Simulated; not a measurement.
# Ir2Ti2, r2SCAN: a self-consistent calculation at fixed positions

Program: an electronic-structure code (development build), plane waves with its own PAW datasets. The cell is disordered. It was generated, and needn't be a real material.

## Input

Lengths are in Å, energies in eV and positions fractional. Keys for the starting density, mixing and convergence are left out.

```yaml
crystal:
  lattice:
    - [3.492738, -0.345761, -0.190568]
    - [-0.302056, 4.699104, -0.46717]
    - [0.240275, 0.265752, 3.839473]
  atoms:
    - { symbol: Ir, position: [0.688573, 0.072493, 0.6125] }
    - { symbol: Ir, position: [0.778253, 0.395961, 0.122178] }
    - { symbol: Ti, position: [0.302009, 0.512041, 0.584185] }
    - { symbol: Ti, position: [0.160581, 0.936254, 0.157897] }
kpoints:
  mp_grid: { grid: [5, 4, 5], shift: [0.5, 0.0, 0.5] }
magnetization:
  spin_polarized: false
scf:
  occupations: { method: fermi_dirac }
  lower_state_search: "off"
hamiltonian:
  pseudopotentials: { kind: paw }
  xc: r2scan
basis:
  ecutwfc: 500
```

## Result

- Free energy: -28907.8756 eV per cell, -7226.9689 eV per atom (its zero depends on the PAW datasets)
- Energy extrapolated to zero smearing: -28907.8163 eV per cell
- Valence electrons: 58
- k-points at the start of the run: 51
- Spin: not polarised

Electrons near each atom are the smooth valence density's integral over a sphere (radii in Å: Ir 1.40, Ti 1.40). The spheres may overlap, only waves up to 11 Å⁻¹ are summed, and the values aren't ionic charges.

| Atom | Electrons |
|---|---|
| Ir 1 | 16.41 |
| Ir 2 | 16.42 |
| Ti 3 | 11.10 |
| Ti 4 | 11.07 |

Long-wave Fourier components of the smooth valence density, as the integral over the cell of the density times exp(-iG·r), in electrons:

| h k l | d, Å | Re | Im |
|---|---|---|---|
| 0 1 0 | 4.671 | 0.68 | -9.71 |
| 0 0 1 | 3.854 | -3.28 | -3.47 |
| 1 0 0 | 3.472 | -0.55 | 7.16 |
| 0 1 -1 | 3.024 | -3.41 | -2.07 |
| 1 -1 0 | 3.021 | -11.9 | -0.21 |
| 0 1 1 | 2.924 | -1.85 | 2.09 |
| 1 1 0 | 2.599 | 12.1 | 3.13 |
| 1 0 -1 | 2.585 | 7.91 | 9.30 |
| 1 0 1 | 2.574 | 6.36 | -4.69 |
| 1 -1 1 | 2.399 | -15.1 | -15.5 |
| 1 -1 -1 | 2.357 | 13.8 | -15.5 |
| 0 2 0 | 2.336 | 16.1 | 4.54 |
| 1 1 -1 | 2.178 | 15.7 | -10.7 |
| 1 1 1 | 2.133 | -10.6 | -18.9 |

This state isn't known to be the ground state.
